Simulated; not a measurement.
# Mg2Na2O6Si2, r2SCAN: a self-consistent calculation at fixed positions

Program: an electronic-structure code (development build), plane waves with its own PAW datasets. The cell is a known structure type with other elements put in, then strained and with its atoms displaced. It was generated, and needn't be a real material.

## Input

Lengths are in Å, energies in eV and positions fractional. Keys for the starting density, mixing and convergence are left out.

```yaml
crystal:
  lattice:
    - [5.359683, 0.117607, 0.036719]
    - [2.57661, -4.45473, 0.031161]
    - [0.95555, 0.037697, -5.641395]
  atoms:
    - { symbol: Mg, position: [0.004249, 0.010131, 0.995902] }
    - { symbol: Mg, position: [0.008071, 0.994179, 0.504401] }
    - { symbol: Na, position: [0.343242, 0.323554, 0.756319] }
    - { symbol: Na, position: [0.658237, 0.671495, 0.257337] }
    - { symbol: O, position: [0.822265, 0.81945, 0.800017] }
    - { symbol: O, position: [0.358804, 0.822689, 0.703303] }
    - { symbol: O, position: [0.188365, 0.173447, 0.20625] }
    - { symbol: O, position: [0.643985, 0.175291, 0.295986] }
    - { symbol: O, position: [0.829143, 0.352009, 0.753222] }
    - { symbol: O, position: [0.181701, 0.631618, 0.24689] }
    - { symbol: Si, position: [0.680912, 0.656257, 0.742244] }
    - { symbol: Si, position: [0.335059, 0.337292, 0.250843] }
kpoints:
  mp_grid: { grid: [4, 4, 3], shift: [0.0, 0.0, 0.0] }
magnetization:
  spin_polarized: false
scf:
  occupations: { method: tetrahedron }
  lower_state_search: "off"
hamiltonian:
  pseudopotentials: { kind: paw }
  xc: r2scan
basis:
  ecutwfc: 500
```

## Result

- Free energy: -11524.9895 eV per cell, -960.4158 eV per atom (its zero depends on the PAW datasets)
- Valence electrons: 82
- k-points at the start of the run: 26
- Spin: not polarised

Electrons near each atom are the smooth valence density's integral over a sphere (radii in Å: Mg 1.40, Na 1.40, O 0.95, Si 1.40). The spheres may overlap, only waves up to 11 Å⁻¹ are summed, and the values aren't ionic charges.

| Atom | Electrons |
|---|---|
| Mg 1 | 9.27 |
| Mg 2 | 9.22 |
| Na 3 | 8.36 |
| Na 4 | 8.38 |
| O 5 | 6.00 |
| O 6 | 5.91 |
| O 7 | 6.00 |
| O 8 | 5.94 |
| O 9 | 6.09 |
| O 10 | 6.12 |
| Si 11 | 8.91 |
| Si 12 | 9.44 |

Long-wave Fourier components of the smooth valence density, as its integral over the cell times exp(-iG·r), in electrons:

| h k l | d, Å | Re | Im |
|---|---|---|---|
| 0 0 1 | 5.648 | 0.02 | 0.38 |
| 1 0 0 | 4.650 | 8.55 | -0.71 |
| 0 1 0 | 4.510 | 9.69 | -0.56 |
| 1 1 0 | 4.478 | 8.72 | -0.73 |
| 1 0 1 | 3.873 | 1.81 | 0.74 |
| 1 1 1 | 3.759 | -1.94 | 0.68 |
| 0 1 -1 | 3.535 | -0.77 | -1.93 |
| 0 1 1 | 3.514 | 0.76 | -0.54 |
| 1 0 -1 | 3.360 | 3.57 | -1.26 |
| 1 1 -1 | 3.302 | -2.94 | -0.24 |
| 0 0 2 | 2.824 | -24.2 | 1.27 |
| 1 -1 0 | 2.664 | 19.2 | -0.34 |
| 2 1 0 | 2.643 | 19.3 | -0.99 |
| 1 0 2 | 2.584 | 10.3 | -0.45 |

This state isn't known to be the ground state.
